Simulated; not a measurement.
# Ru2C2, PBEsol: a self-consistent calculation at fixed positions

Program: an electronic-structure code (development build), plane waves with its own PAW datasets. The cell is a known structure type with other elements put in, at an estimated volume. It was generated, and needn't be a real material.

## Input

Lengths are in Å, energies in eV and positions fractional. Keys for the starting density, mixing and convergence are left out.

```yaml
crystal:
  lattice:
    - [3.16075601, 0.0, 0.0]
    - [1.58037852, -3.99606059, 0.0]
    - [0.0, 0.0, -3.20506133]
  atoms:
    - { symbol: Ru, position: [0.146, 0.708, 0.75], spin: 0.56, spin_axis: [0.0, 0.0, -1.0] }
    - { symbol: Ru, position: [0.854, 0.292, 0.25], spin: -0.56, spin_axis: [0.0, 0.0, -1.0] }
    - { symbol: C, position: [0.44, 0.12, 0.75] }
    - { symbol: C, position: [0.56, 0.88, 0.25] }
kpoints:
  mp_grid: { grid: [6, 5, 6], shift: [0.0, 0.5, 0.0] }
magnetization:
  noncollinear: true
  spin_orbit: false
scf:
  occupations: { method: fermi_dirac, width: 0.0127 }
hamiltonian:
  pseudopotentials: { kind: paw }
  xc: pbesol
basis:
  ecutwfc: 420
```

## Result

- Free energy: -12120.6165 eV per cell, -3030.1541 eV per atom (its zero depends on the PAW datasets)
- Valence electrons: 40
- Spin: spinor wavefunctions
- Total spin moment of the cell: about (0.0, 0.0, -0.2) μB

Electrons near each atom are the smooth valence density's integral over a sphere (radii in Å: Ru 1.40, C 1.06). The spheres may overlap, only waves up to 11 Å⁻¹ are summed, and the values aren't ionic charges. The spin moments are the program's own, under a smooth weight round each atom that overlaps its neighbours', so an atom can show some of a neighbour's spin and they needn't add up to the total.

| Atom | Electrons | Spin moment (x, y, z), μB |
|---|---|---|
| Ru 1 | 15.36 | 0.00, 0.00, -0.08 |
| Ru 2 | 15.36 | 0.00, 0.00, -0.08 |
| C 3 | 3.70 | 0.00, 0.00, -0.01 |
| C 4 | 3.70 | 0.00, 0.00, -0.01 |

Long-wave Fourier components of the smooth valence density, as its integral over the cell times exp(-iG·r), in electrons:

| h k l | d, Å | Re | Im |
|---|---|---|---|
| 0 1 0 | 3.996 | -2.07 | 0.00 |
| 1 0 0 | 2.939 | 7.50 | 0.00 |
| 1 1 0 | 2.939 | 7.50 | 0.00 |
| 0 1 1 | 2.500 | -12.9 | 0.00 |
| 0 1 -1 | 2.500 | 12.9 | 0.00 |
| 1 0 1 | 2.166 | 11.4 | 0.00 |
| 1 0 -1 | 2.166 | -11.4 | 0.00 |
| 1 1 1 | 2.166 | -11.4 | 0.00 |
| 1 1 -1 | 2.166 | 11.4 | 0.00 |
| 1 2 0 | 2.037 | -12.0 | 0.00 |
| 1 -1 0 | 2.037 | -11.9 | 0.00 |
| 0 2 0 | 1.998 | -10.0 | 0.00 |
| 1 2 1 | 1.719 | -4.57 | 0.00 |
| 1 2 -1 | 1.719 | 4.57 | 0.00 |

This state isn't known to be the ground state.
